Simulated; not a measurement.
# Ga2Bi2Y2, LDA with spin-orbit coupling: a self-consistent calculation at fixed positions

Program: an electronic-structure code (development build), plane waves with its own PAW datasets. The cell is a known structure type with other elements put in, at an estimated volume. It was generated, and needn't be a real material.

## Input

Lengths are in Å, energies in eV and positions fractional. Keys for the starting density, mixing and convergence are left out.

```yaml
crystal:
  lattice:
    - [2.379791, 4.121917, 0.0]
    - [-2.379791, 4.121917, 0.0]
    - [0.0, 0.0, 7.887955]
  atoms:
    - { symbol: Ga, position: [0.3333, 0.3334, 0.825] }
    - { symbol: Ga, position: [0.6666, 0.6667, 0.325] }
    - { symbol: Bi, position: [0.3333, 0.3334, 0.25] }
    - { symbol: Bi, position: [0.6666, 0.6667, 0.75] }
    - { symbol: "Y", position: [0.0, 0.0, 0.0341] }
    - { symbol: "Y", position: [0.0, 0.0, 0.5341] }
kpoints:
  mp_grid: { grid: [5, 5, 3], shift: [0.0, 0.0, 0.0] }
magnetization:
  noncollinear: true
  spin_orbit: true
scf:
  occupations: { method: gaussian, width: 0.0744 }
hamiltonian:
  pseudopotentials: { kind: paw_fr }
  xc: lda
basis:
  ecutwfc: 420
```

## Result

- Free energy: -39159.7884 eV per cell, -6526.6314 eV per atom (its zero depends on the PAW datasets)
- Energy extrapolated to zero smearing: -39159.7791 eV per cell
- Valence electrons: 78
- k-points at the start of the run: 24
- Spin: spinor wavefunctions, with every site's spin moment under 0.01 μB

Electrons near each atom are the smooth valence density's integral over a sphere (radii in Å: Ga 1.40, Bi 1.40, Y 1.40). The spheres may overlap, only waves up to 11 Å⁻¹ are summed, and the values aren't ionic charges.

| Atom | Electrons |
|---|---|
| Ga 1 | 12.03 |
| Ga 2 | 12.03 |
| Bi 3 | 13.05 |
| Bi 4 | 13.05 |
| Y 5 | 8.83 |
| Y 6 | 8.83 |

Long-wave Fourier components of the smooth valence density, as its integral over the cell times exp(-iG·r), in electrons:

| h k l | d, Å | Re | Im |
|---|---|---|---|
| 0 1 0 | 4.122 | -6.90 | 0.01 |
| 1 0 0 | 4.122 | -6.90 | -0.01 |
| 1 1 0 | 4.122 | -6.89 | 0.00 |
| 0 0 2 | 3.944 | -20.1 | 11.1 |
| 0 1 1 | 3.653 | -1.07 | -7.86 |
| 0 1 -1 | 3.653 | 1.06 | -7.86 |
| 1 0 1 | 3.653 | -1.06 | -7.86 |
| 1 0 -1 | 3.653 | 1.07 | -7.86 |
| 1 1 1 | 3.653 | 1.06 | 7.86 |
| 1 1 -1 | 3.653 | -1.06 | 7.86 |
| 0 1 2 | 2.850 | 21.5 | -11.2 |
| 0 1 -2 | 2.850 | 21.5 | 11.2 |
| 1 0 2 | 2.850 | 21.5 | -11.2 |
| 1 0 -2 | 2.850 | 21.5 | 11.2 |

This state isn't known to be the ground state.
